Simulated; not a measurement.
# TmTi2Ru2, a composed functional: a self-consistent calculation at fixed positions

Program: an electronic-structure code (development build), plane waves with its own PAW datasets. The cell is disordered. It was generated, and needn't be a real material.

## Input

Lengths are in Å, energies in eV and positions fractional. Keys for the starting density, mixing and convergence are left out.

```yaml
crystal:
  lattice:
    - [4.084605, -0.409587, -0.229821]
    - [0.468738, 4.801403, 0.780321]
    - [-0.02734, -0.010624, 4.271619]
  atoms:
    - { symbol: Tm, position: [0.769, 0.917365, 0.993771] }
    - { symbol: Ti, position: [0.372108, 0.798829, 0.492616] }
    - { symbol: Ti, position: [0.774663, 0.362821, 0.313609] }
    - { symbol: Ru, position: [0.258343, 0.558396, 0.032466] }
    - { symbol: Ru, position: [0.29489, 0.262157, 0.641855] }
kpoints:
  mp_grid: { grid: [5, 4, 4], shift: [0.0, 0.0, 0.0] }
magnetization:
  spin_polarized: false
scf:
  occupations: { method: fermi_dirac, width: 0.0249 }
  lower_state_search: "off"
hamiltonian:
  pseudopotentials: { kind: paw }
  xc: { exchange: { slater: 0.7, b88: 0.3 }, correlation: pbesol }
basis:
  ecutwfc: 420
```

## Result

- Free energy: -29172.3269 eV per cell, -5834.4654 eV per atom (its zero depends on the PAW datasets)
- Energy extrapolated to zero smearing: -29172.3154 eV per cell
- Valence electrons: 79
- k-points at the start of the run: 42
- Spin: not polarised

Electrons near each atom are the smooth valence density's integral over a sphere (radii in Å: Tm 1.40, Ti 1.40, Ru 1.40). The spheres may overlap, only waves up to 11 Å⁻¹ are summed, and the values aren't ionic charges.

| Atom | Electrons |
|---|---|
| Tm 1 | 21.33 |
| Ti 2 | 11.32 |
| Ti 3 | 11.29 |
| Ru 4 | 15.65 |
| Ru 5 | 15.48 |

Long-wave Fourier components of the smooth valence density, as its integral over the cell times exp(-iG·r), in electrons:

| h k l | d, Å | Re | Im |
|---|---|---|---|
| 0 1 0 | 4.827 | 0.32 | 3.22 |
| 0 0 1 | 4.211 | 10.2 | -1.04 |
| 1 0 0 | 4.104 | -6.70 | -3.08 |
| 0 1 1 | 3.451 | 8.57 | 20.6 |
| 1 -1 0 | 3.129 | 3.18 | 19.8 |
| 1 1 0 | 3.124 | -3.08 | 15.2 |
| 1 0 -1 | 3.033 | -3.37 | 17.3 |
| 0 1 -1 | 2.953 | 1.89 | 6.41 |
| 1 0 1 | 2.853 | 17.9 | 11.5 |
| 1 -1 -1 | 2.711 | 9.43 | 6.56 |
| 1 1 1 | 2.577 | -8.02 | 15.3 |
| 1 1 -1 | 2.446 | 3.50 | 35.1 |
| 0 2 0 | 2.413 | -0.70 | 17.1 |
| 1 -1 1 | 2.351 | 7.85 | 28.1 |

This state isn't known to be the ground state.
